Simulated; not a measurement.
# BaSnAg2S4, r2SCAN: a self-consistent calculation at fixed positions

Program: an electronic-structure code (development build), plane waves with its own PAW datasets. The cell matches entry 1509717 of the Crystallography Open Database, at 0.994 times its volume per atom.

## Input

Lengths are in Å, energies in eV and positions fractional. Keys for the starting density, mixing and convergence are left out.

```yaml
crystal:
  lattice:
    - [-3.55675, 4.050812, 3.420509]
    - [3.55675, -4.050812, 3.420509]
    - [3.55675, 4.050812, -3.420509]
  atoms:
    - { symbol: Ba, position: [0.0, 0.0, 0.0] }
    - { symbol: Sn, position: [0.5, 0.0, 0.5] }
    - { symbol: Ag, position: [0.2041, 0.5, 0.7041] }
    - { symbol: Ag, position: [0.7959, 0.5, 0.2959] }
    - { symbol: S, position: [0.5335, 0.3959, 0.5262] }
    - { symbol: S, position: [0.8697, 0.0073, 0.4738] }
    - { symbol: S, position: [0.4665, 0.9927, 0.8624] }
    - { symbol: S, position: [0.1303, 0.6041, 0.1376] }
kpoints:
  mp_grid: { grid: [4, 4, 4], shift: [0.0, 0.0, 0.0] }
magnetization:
  spin_polarized: false
scf:
  occupations: { method: cold, width: 0.0123 }
  lower_state_search: "off"
hamiltonian:
  pseudopotentials: { kind: paw }
  xc: r2scan
basis:
  ecutwfc: 500
```

## Result

- Free energy: -30841.6562 eV per cell, -3855.2070 eV per atom (its zero depends on the PAW datasets)
- Energy extrapolated to zero smearing: -30841.6562 eV per cell
- Valence electrons: 86
- k-points at the start of the run: 18
- Spin: not polarised

Electrons near each atom are the smooth valence density's integral over a sphere (radii in Å: Ba 1.40, Sn 1.40, Ag 1.40, S 1.32). The spheres may overlap, only waves up to 11 Å⁻¹ are summed, and the values aren't ionic charges.

| Atom | Electrons |
|---|---|
| Ba 1 | 7.31 |
| Sn 2 | 12.43 |
| Ag 3 | 18.03 |
| Ag 4 | 18.03 |
| S 5 | 5.41 |
| S 6 | 5.41 |
| S 7 | 5.41 |
| S 8 | 5.41 |

Long-wave Fourier components of the smooth valence density, as its integral over the cell times exp(-iG·r), in electrons:

| h k l | d, Å | Re | Im |
|---|---|---|---|
| 0 0 1 | 5.345 | -17.2 | 0.00 |
| 1 -1 0 | 5.345 | -17.2 | 0.00 |
| 0 1 -1 | 5.227 | 1.99 | 0.00 |
| 1 0 0 | 5.227 | 1.99 | 0.00 |
| 0 1 0 | 4.931 | -13.2 | 0.00 |
| 1 0 -1 | 4.931 | -13.2 | 0.00 |
| 1 -1 1 | 4.051 | -17.9 | 0.00 |
| 1 -1 -1 | 3.557 | 31.4 | 0.00 |
| 1 1 -1 | 3.421 | 30.1 | 0.00 |
| 0 1 -2 | 3.130 | 33.2 | -8.78 |
| 1 0 1 | 3.130 | 33.2 | -8.78 |
| 1 -2 1 | 3.130 | 33.2 | -8.78 |
| 2 -1 0 | 3.130 | 33.2 | 8.78 |
| 0 1 1 | 2.941 | 3.61 | 5.59 |

This state isn't known to be the ground state.
